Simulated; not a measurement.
# Cu4Si2Mg2S7, PBE: a self-consistent calculation at fixed positions

Program: an electronic-structure code (development build), plane waves with its own PAW datasets. The cell is a crystal's, with a point defect. It was generated, and needn't be a real material.

## Input

Lengths are in Å, energies in eV and positions fractional. Keys for the starting density, mixing and convergence are left out.

```yaml
crystal:
  lattice:
    - [7.488708, 0.057081, -0.115592]
    - [0.048665, 6.254227, 0.032428]
    - [-0.094439, 0.031075, 6.26545]
  atoms:
    - { symbol: Cu, position: [0.249145, 0.169373, 0.481837] }
    - { symbol: Cu, position: [0.255239, 0.827032, 0.999949] }
    - { symbol: Cu, position: [0.739926, 0.204002, 0.525102] }
    - { symbol: Cu, position: [0.746116, 0.791296, 0.017135] }
    - { symbol: Si, position: [0.99189, 0.33472, 0.914893] }
    - { symbol: Si, position: [0.515039, 0.662509, 0.489597] }
    - { symbol: Mg, position: [0.987123, 0.663049, 0.511663] }
    - { symbol: Mg, position: [0.483013, 0.341188, 0.980628] }
    - { symbol: S, position: [0.261121, 0.816296, 0.628771] }
    - { symbol: S, position: [0.781387, 0.175946, 0.144253] }
    - { symbol: S, position: [0.757996, 0.843159, 0.609383] }
    - { symbol: S, position: [0.021309, 0.333336, 0.630891] }
    - { symbol: S, position: [0.509295, 0.682251, 0.178724] }
    - { symbol: S, position: [0.986975, 0.639538, 0.104939] }
    - { symbol: S, position: [0.500096, 0.372617, 0.602361] }
kpoints:
  mp_grid: { grid: [3, 3, 3], shift: [0.0, 0.0, 0.5] }
magnetization:
  spin_polarized: false
scf:
  occupations: { method: fermi_dirac }
  lower_state_search: "off"
hamiltonian:
  pseudopotentials: { kind: paw }
  xc: pbe
basis:
  ecutwfc: 420
```

## Result

- Free energy: -37937.2027 eV per cell, -2529.1468 eV per atom (its zero depends on the PAW datasets)
- Energy extrapolated to zero smearing: -37937.1966 eV per cell
- Valence electrons: 146
- k-points at the start of the run: 14
- Spin: not polarised

Electrons near each atom are the smooth valence density's integral over a sphere (radii in Å: Cu 1.40, Si 1.40, Mg 1.40, S 1.32). The spheres may overlap, only waves up to 11 Å⁻¹ are summed, and the values aren't ionic charges.

| Atom | Electrons |
|---|---|
| Cu 1 | 18.48 |
| Cu 2 | 18.40 |
| Cu 3 | 18.80 |
| Cu 4 | 18.84 |
| Si 5 | 4.00 |
| Si 6 | 4.35 |
| Mg 7 | 9.56 |
| Mg 8 | 8.89 |
| S 9 | 5.45 |
| S 10 | 5.31 |
| S 11 | 5.54 |
| S 12 | 5.97 |
| S 13 | 5.76 |
| S 14 | 5.59 |
| S 15 | 5.81 |

Long-wave Fourier components of the smooth valence density, as its integral over the cell times exp(-iG·r), in electrons:

| h k l | d, Å | Re | Im |
|---|---|---|---|
| 1 0 0 | 7.485 | -1.06 | 5.41 |
| 0 0 1 | 6.263 | -5.50 | 3.68 |
| 0 1 0 | 6.253 | 9.81 | 5.17 |
| 1 0 -1 | 4.878 | -11.4 | -0.49 |
| 1 1 0 | 4.836 | 1.57 | 3.61 |
| 1 -1 0 | 4.763 | -1.93 | -12.5 |
| 1 0 1 | 4.733 | -7.57 | 3.20 |
| 0 1 1 | 4.449 | 4.31 | 44.1 |
| 0 1 -1 | 4.402 | -7.29 | 45.7 |
| 1 1 -1 | 3.850 | 6.57 | -3.68 |
| 1 -1 -1 | 3.842 | 3.72 | 5.96 |
| 1 1 1 | 3.807 | 1.95 | 2.62 |
| 2 0 0 | 3.743 | -41.3 | 2.15 |
| 1 -1 1 | 3.742 | 6.44 | -1.79 |

This state isn't known to be the ground state.
